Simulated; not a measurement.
# Sc2Fe4, PBE: a self-consistent calculation at fixed positions

Program: an electronic-structure code (development build), plane waves with its own PAW datasets. The cell is a crystal's, with a point defect. It was generated, and needn't be a real material.

## Input

Lengths are in Å, energies in eV and positions fractional. Keys for the starting density, mixing and convergence are left out.

```yaml
crystal:
  lattice:
    - [-0.073784, 3.566849, 3.529825]
    - [3.473485, 0.00843, 3.447611]
    - [3.51973, 3.53088, -0.037815]
  atoms:
    - { symbol: Sc, position: [0.016524, 0.041765, 0.97661] }
    - { symbol: Fe, position: [0.262607, 0.280258, 0.203635] }
    - { symbol: Fe, position: [0.558752, 0.578147, 0.682714] }
    - { symbol: Fe, position: [0.122762, 0.70917, 0.660508] }
    - { symbol: Sc, position: [0.600541, 0.633064, 0.09073] }
    - { symbol: Fe, position: [0.574037, 0.095088, 0.63253] }
kpoints:
  mp_grid: { grid: [4, 5, 5], shift: [0.0, 0.5, 0.5] }
magnetization:
  spin_polarized: false
scf:
  occupations: { method: fermi_dirac }
  lower_state_search: "off"
hamiltonian:
  pseudopotentials: { kind: paw }
  xc: pbe
basis:
  ecutwfc: 420
```

## Result

- Free energy: -22190.5799 eV per cell, -3698.4300 eV per atom (its zero depends on the PAW datasets)
- Energy extrapolated to zero smearing: -22190.3889 eV per cell
- Valence electrons: 86
- k-points at the start of the run: 51
- Spin: not polarised

Electrons near each atom are the smooth valence density's integral over a sphere (radii in Å: Sc 1.40, Fe 1.40). The spheres may overlap, only waves up to 11 Å⁻¹ are summed, and the values aren't ionic charges.

| Atom | Electrons |
|---|---|
| Sc 1 | 9.78 |
| Fe 2 | 15.54 |
| Fe 3 | 16.35 |
| Fe 4 | 16.19 |
| Sc 5 | 10.25 |
| Fe 6 | 15.94 |

Long-wave Fourier components of the smooth valence density, as the integral over the cell of the density times exp(-iG·r), in electrons:

| h k l | d, Å | Re | Im |
|---|---|---|---|
| 1 0 0 | 4.148 | -14.4 | -7.88 |
| 0 0 1 | 4.093 | -2.98 | 17.3 |
| 1 1 1 | 4.034 | -7.95 | 3.18 |
| 0 1 0 | 4.021 | -4.23 | 2.44 |
| 1 0 1 | 3.544 | -1.01 | -7.83 |
| 0 1 1 | 3.532 | -17.6 | -4.07 |
| 1 1 0 | 3.506 | 3.60 | 5.83 |
| 1 0 -1 | 2.532 | 16.2 | 3.77 |
| 1 -1 0 | 2.511 | 11.9 | -2.28 |
| 2 1 1 | 2.508 | 12.2 | 7.05 |
| 1 1 2 | 2.493 | 15.3 | -4.02 |
| 0 1 -1 | 2.477 | 16.5 | -4.64 |
| 1 2 1 | 2.447 | 6.54 | -24.2 |
| 1 -1 -1 | 2.156 | 12.1 | 19.8 |

This state isn't known to be the ground state. Spin polarisation was switched off, and a magnetic state may lie much lower.
